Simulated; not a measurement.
# Ce2Cl2Co4H4, r2SCAN: a self-consistent calculation at fixed positions

Program: an electronic-structure code (development build), plane waves with its own PAW datasets. The cell is a known structure type with other elements put in, at an estimated volume. It was generated, and needn't be a real material.

## Input

Lengths are in Å, energies in eV and positions fractional. Keys for the starting density, mixing and convergence are left out.

```yaml
crystal:
  lattice:
    - [6.35120095, 0.0, 0.0]
    - [0.0, 3.96668279, 0.0]
    - [-2.76126591, 0.0, 6.4091174]
  atoms:
    - { symbol: Ce, position: [0.31163, 0.25, 0.13384] }
    - { symbol: Ce, position: [0.68837, 0.75, 0.86616] }
    - { symbol: Cl, position: [0.2465, 0.75, 0.4404] }
    - { symbol: Cl, position: [0.7535, 0.25, 0.5596] }
    - { symbol: Co, position: [0.0995, 0.75, 0.9196] }
    - { symbol: Co, position: [0.9005, 0.25, 0.0804] }
    - { symbol: H, position: [0.1131, 0.75, 0.781] }
    - { symbol: H, position: [0.8869, 0.25, 0.219] }
    - { symbol: Co, position: [0.5752, 0.75, 0.1665] }
    - { symbol: Co, position: [0.4248, 0.25, 0.8335] }
    - { symbol: H, position: [0.7117, 0.75, 0.3033] }
    - { symbol: H, position: [0.2883, 0.25, 0.6967] }
kpoints:
  mp_grid: { grid: [3, 5, 3], shift: [0.0, 0.5, 0.5] }
magnetization:
  spin_polarized: false
scf:
  occupations: { method: fermi_dirac, width: 0.115 }
  lower_state_search: standard
hamiltonian:
  pseudopotentials: { kind: paw }
  xc: r2scan
basis:
  ecutwfc: 500
```

## Result

- Free energy: -35919.7143 eV per cell, -2993.3095 eV per atom (its zero depends on the PAW datasets)
- Energy extrapolated to zero smearing: -35919.5983 eV per cell
- Valence electrons: 110
- k-points at the start of the run: 15
- Spin: not polarised

Electrons near each atom are the smooth valence density's integral over a sphere (radii in Å: Ce 1.40, Cl 1.28, Co 1.39, H 0.66). The spheres may overlap, only waves up to 11 Å⁻¹ are summed, and the values aren't ionic charges.

| Atom | Electrons |
|---|---|
| Ce 1 | 9.84 |
| Ce 2 | 9.84 |
| Cl 3 | 6.17 |
| Cl 4 | 6.17 |
| Co 5 | 17.49 |
| Co 6 | 17.49 |
| H 7 | 1.61 |
| H 8 | 1.61 |
| Co 9 | 17.45 |
| Co 10 | 17.45 |
| H 11 | 1.63 |
| H 12 | 1.63 |

Long-wave Fourier components of the smooth valence density, as its integral over the cell times exp(-iG·r), in electrons:

| h k l | d, Å | Re | Im |
|---|---|---|---|
| 0 0 1 | 6.409 | 44.6 | 0.00 |
| 1 0 0 | 5.833 | -8.02 | 0.00 |
| 1 0 -1 | 5.541 | -3.72 | 0.00 |
| 1 0 1 | 3.654 | 13.9 | 0.00 |
| 1 0 -2 | 3.441 | 4.52 | 0.00 |
| 0 1 1 | 3.373 | 5.09 | 0.00 |
| 0 1 -1 | 3.373 | -5.09 | 0.00 |
| 1 1 0 | 3.280 | 1.13 | 0.00 |
| 1 -1 0 | 3.280 | -1.13 | 0.00 |
| 1 1 -1 | 3.225 | 23.6 | 0.00 |
| 1 -1 -1 | 3.225 | -23.6 | 0.00 |
| 0 0 2 | 3.205 | 3.25 | 0.00 |
| 2 0 -1 | 3.169 | 17.8 | 0.00 |
| 2 0 0 | 2.916 | 8.47 | 0.00 |

This state isn't known to be the ground state.
